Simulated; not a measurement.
# Cd3Pd, r2SCAN: a self-consistent calculation at fixed positions

Program: an electronic-structure code (development build), plane waves with its own PAW datasets. The cell is a known structure type with other elements put in, at an estimated volume. It was generated, and needn't be a real material.

## Input

Lengths are in Å, energies in eV and positions fractional. Keys for the starting density, mixing and convergence are left out.

```yaml
crystal:
  lattice:
    - [0.0, 3.34514068, 3.34514068]
    - [3.34514068, 0.0, 3.34514068]
    - [3.34514068, 3.34514068, 0.0]
  atoms:
    - { symbol: Cd, position: [0.5, 0.5, 0.5] }
    - { symbol: Cd, position: [0.25, 0.25, 0.25] }
    - { symbol: Cd, position: [0.75, 0.75, 0.75] }
    - { symbol: Pd, position: [0.0, 0.0, 0.0] }
kpoints:
  mp_grid: { grid: [5, 5, 5], shift: [0.0, 0.0, 0.0] }
magnetization:
  spin_polarized: false
scf:
  occupations: { method: cold, width: 0.0436 }
  lower_state_search: "off"
hamiltonian:
  pseudopotentials: { kind: paw }
  xc: r2scan
basis:
  ecutwfc: 500
```

## Result

- Free energy: -31791.1383 eV per cell, -7947.7846 eV per atom (its zero depends on the PAW datasets)
- Energy extrapolated to zero smearing: -31791.1374 eV per cell
- Valence electrons: 78
- k-points at the start of the run: 10
- Spin: not polarised

Electrons near each atom are the smooth valence density's integral over a sphere (radii in Å: Cd 1.40, Pd 1.40). The spheres may overlap, only waves up to 11 Å⁻¹ are summed, and the values aren't ionic charges.

| Atom | Electrons |
|---|---|
| Cd 1 | 18.81 |
| Cd 2 | 18.80 |
| Cd 3 | 18.80 |
| Pd 4 | 17.26 |

Long-wave Fourier components of the smooth valence density, as its integral over the cell times exp(-iG·r), in electrons:

| h k l | d, Å | Re | Im |
|---|---|---|---|
| 0 0 1 | 3.863 | -1.70 | 0.00 |
| 0 1 0 | 3.863 | -1.70 | 0.00 |
| 1 0 0 | 3.863 | -1.70 | 0.00 |
| 1 1 1 | 3.863 | -1.70 | 0.00 |
| 0 1 1 | 3.345 | -1.73 | 0.00 |
| 1 0 1 | 3.345 | -1.73 | 0.00 |
| 1 1 0 | 3.345 | -1.73 | 0.00 |
| 1 2 1 | 2.365 | 42.5 | 0.00 |
| 2 1 1 | 2.365 | 42.5 | 0.00 |
| 0 1 -1 | 2.365 | 42.5 | 0.00 |
| 1 0 -1 | 2.365 | 42.5 | 0.00 |
| 1 1 2 | 2.365 | 42.5 | 0.00 |
| 1 -1 0 | 2.365 | 42.5 | 0.00 |
| 0 1 2 | 2.017 | -1.81 | 0.00 |

This state isn't known to be the ground state.
